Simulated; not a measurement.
# Tb2Cd2, r2SCAN +U: a self-consistent calculation at fixed positions

Program: an electronic-structure code (development build), plane waves with its own PAW datasets. The cell matches entry 1524580 of the Crystallography Open Database, at 0.971 times its volume per atom.

## Input

Lengths are in Å, energies in eV and positions fractional. Keys for the starting density, mixing and convergence are left out.

```yaml
crystal:
  lattice:
    - [3.69768477, 0.0, 0.0]
    - [0.0, 7.39536954, 0.0]
    - [0.0, 0.0, 3.69768477]
  atoms:
    - { symbol: Tb, position: [0.0, 0.0, 0.0] }
    - { symbol: Tb, position: [0.0, 0.5, 0.0] }
    - { symbol: Cd, position: [0.5, 0.25, 0.5] }
    - { symbol: Cd, position: [0.5, 0.75, 0.5] }
kpoints:
  mp_grid: { grid: [5, 3, 5], shift: [0.0, 0.5, 0.0] }
magnetization:
  spin_polarized: true
scf:
  occupations: { method: fermi_dirac }
hamiltonian:
  pseudopotentials: { kind: paw }
  xc: r2scan
  hubbard:
    projectors: all-electron-ortho-atomic
    sites: [{ species: Tb, l: f, u: 3.34, j: 0.64 }]
basis:
  ecutwfc: 500
```

## Result

- Free energy: -36451.5637 eV per cell, -9112.8909 eV per atom (its zero depends on the PAW datasets)
- Energy extrapolated to zero smearing: -36451.5314 eV per cell
- Valence electrons: 78
- k-points at the start of the run: 38 (the crystal's symmetry wasn't imposed)
- Spin: collinear
- Total spin moment of the cell: about 13.8 μB

Electrons near each atom are the smooth valence density's integral over a sphere (radii in Å: Tb 1.40, Cd 1.40). The spheres may overlap, only waves up to 11 Å⁻¹ are summed, and the values aren't ionic charges. The spin moments are the program's own, from other spheres that don't overlap.

| Atom | Electrons | Spin moment, μB |
|---|---|---|
| Tb 1 | 16.68 | 6.42 |
| Tb 2 | 16.68 | 6.42 |
| Cd 3 | 18.85 | 0.04 |
| Cd 4 | 18.85 | 0.04 |

Long-wave Fourier components of the smooth valence density, as its integral over the cell times exp(-iG·r), in electrons:

| h k l | d, Å | Re | Im |
|---|---|---|---|
| 0 0 1 | 3.698 | -4.07 | 0.00 |
| 0 2 0 | 3.698 | -4.07 | 0.00 |
| 1 0 0 | 3.698 | -4.07 | 0.00 |
| 0 2 1 | 2.615 | 44.6 | 0.00 |
| 0 2 -1 | 2.615 | 44.6 | 0.00 |
| 1 0 1 | 2.615 | 44.6 | 0.00 |
| 1 0 -1 | 2.615 | 44.6 | 0.00 |
| 1 2 0 | 2.615 | 44.6 | 0.00 |
| 1 -2 0 | 2.615 | 44.6 | 0.00 |
| 1 2 1 | 2.135 | -3.21 | 0.00 |
| 1 2 -1 | 2.135 | -3.21 | 0.00 |
| 1 -2 1 | 2.135 | -3.21 | 0.00 |
| 1 -2 -1 | 2.135 | -3.21 | 0.00 |
| 0 0 2 | 1.849 | 30.2 | 0.00 |

This state isn't known to be the ground state. An open f shell has many self-consistent states, and a run often ends in a higher one.
